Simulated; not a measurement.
# Nd2N2, LDA +U: a self-consistent calculation at fixed positions

Program: an electronic-structure code (development build), plane waves with its own PAW datasets. The cell is a known structure type with other elements put in, at an estimated volume. It was generated, and needn't be a real material.

## Input

Lengths are in Å, energies in eV and positions fractional. Keys for the starting density, mixing and convergence are left out.

```yaml
crystal:
  lattice:
    - [2.47806747, 2.47806747, 0.0]
    - [-2.47806747, 2.47806747, 0.0]
    - [0.0, 0.0, 4.95613493]
  atoms:
    - { symbol: Nd, position: [0.0, 0.0, 0.0], spin: 3.0 }
    - { symbol: Nd, position: [0.5, 0.5, 0.5], spin: 3.0 }
    - { symbol: "N", position: [0.0, 0.0, 0.5] }
    - { symbol: "N", position: [0.5, 0.5, 0.0] }
kpoints:
  mp_grid: { grid: [5, 5, 4], shift: [0.0, 0.0, 0.0] }
magnetization:
  spin_polarized: true
scf:
  occupations: { method: fermi_dirac }
hamiltonian:
  pseudopotentials: { kind: paw }
  xc: lda
  hubbard:
    projectors: all-electron-ortho-atomic
    sites: [{ species: Nd, l: f, u_eff: 7.27 }]
basis:
  ecutwfc: 420
```

## Result

- Free energy: -15038.9917 eV per cell, -3759.7479 eV per atom (its zero depends on the PAW datasets)
- Energy extrapolated to zero smearing: -15038.9801 eV per cell
- Valence electrons: 38
- k-points at the start of the run: 51 (the crystal's symmetry wasn't imposed)
- Spin: collinear
- Total spin moment of the cell: about 6.0 μB

Electrons near each atom are the smooth valence density's integral over a sphere (radii in Å: Nd 1.40, N 1.02). The spheres may overlap, only waves up to 11 Å⁻¹ are summed, and the values aren't ionic charges. The spin moments are the program's own, from other spheres that don't overlap.

| Atom | Electrons | Spin moment, μB |
|---|---|---|
| Nd 1 | 11.70 | 2.90 |
| Nd 2 | 11.70 | 2.90 |
| N 3 | 4.83 | -0.10 |
| N 4 | 4.83 | -0.10 |

Long-wave Fourier components of the smooth valence density, as its integral over the cell times exp(-iG·r), in electrons:

| h k l | d, Å | Re | Im |
|---|---|---|---|
| 0 1 1 | 2.861 | 5.61 | 0.00 |
| 0 1 -1 | 2.861 | 5.61 | 0.00 |
| 1 0 1 | 2.861 | 5.61 | 0.00 |
| 1 0 -1 | 2.861 | 5.61 | 0.00 |
| 1 1 0 | 2.478 | 15.7 | 0.00 |
| 1 -1 0 | 2.478 | 15.7 | 0.00 |
| 0 0 2 | 2.478 | 15.7 | 0.00 |
| 0 2 0 | 1.752 | 7.13 | 0.00 |
| 2 0 0 | 1.752 | 7.13 | 0.00 |
| 1 1 2 | 1.752 | 7.14 | 0.00 |
| 1 1 -2 | 1.752 | 7.14 | 0.00 |
| 1 -1 2 | 1.752 | 7.14 | 0.00 |
| 1 -1 -2 | 1.752 | 7.14 | 0.00 |
| 1 2 1 | 1.494 | 0.04 | 0.00 |

This state isn't known to be the ground state. An open f shell has many self-consistent states, and a run often ends in a higher one.
